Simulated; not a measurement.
# PaO2, r2SCAN: a self-consistent calculation at fixed positions

Program: an electronic-structure code (development build), plane waves with its own PAW datasets. The cell matches entry 1539308 of the Crystallography Open Database, at 0.989 times its volume per atom.

## Input

Lengths are in Å, energies in eV and positions fractional. Keys for the starting density, mixing and convergence are left out.

```yaml
crystal:
  lattice:
    - [0.0, 2.748729, 2.748729]
    - [2.748729, 0.0, 2.748729]
    - [2.748729, 2.748729, 0.0]
  atoms:
    - { symbol: Pa, position: [0.0, 0.0, 0.0] }
    - { symbol: O, position: [0.25, 0.25, 0.25] }
    - { symbol: O, position: [0.75, 0.75, 0.75] }
kpoints:
  mp_grid: { grid: [6, 6, 6], shift: [0.0, 0.0, 0.0] }
magnetization:
  spin_polarized: false
scf:
  occupations: { method: tetrahedron }
  lower_state_search: "off"
hamiltonian:
  pseudopotentials: { kind: paw }
  xc: r2scan
basis:
  ecutwfc: 500
```

## Result

- Free energy: -14801.0059 eV per cell, -4933.6686 eV per atom (its zero depends on the PAW datasets)
- Valence electrons: 25
- k-points at the start of the run: 16
- Spin: not polarised

Electrons near each atom are the smooth valence density's integral over a sphere (radii in Å: Pa 1.40, O 0.95). The spheres may overlap, only waves up to 11 Å⁻¹ are summed, and the values aren't ionic charges.

| Atom | Electrons |
|---|---|
| Pa 1 | 9.72 |
| O 2 | 5.77 |
| O 3 | 5.77 |

Long-wave Fourier components of the smooth valence density, as its integral over the cell times exp(-iG·r), in electrons:

| h k l | d, Å | Re | Im |
|---|---|---|---|
| 0 0 1 | 3.174 | 5.19 | 0.00 |
| 0 1 0 | 3.174 | 5.19 | 0.00 |
| 1 0 0 | 3.174 | 5.19 | 0.00 |
| 1 1 1 | 3.174 | 5.19 | 0.00 |
| 0 1 1 | 2.749 | -4.53 | 0.00 |
| 1 0 1 | 2.749 | -4.53 | 0.00 |
| 1 1 0 | 2.749 | -4.53 | 0.00 |
| 0 1 -1 | 1.944 | 7.38 | 0.00 |
| 1 0 -1 | 1.944 | 7.38 | 0.00 |
| 1 1 2 | 1.944 | 7.38 | 0.00 |
| 1 2 1 | 1.944 | 7.38 | 0.00 |
| 1 -1 0 | 1.944 | 7.38 | 0.00 |
| 2 1 1 | 1.944 | 7.38 | 0.00 |
| 0 1 2 | 1.657 | 0.64 | 0.00 |

This state isn't known to be the ground state.
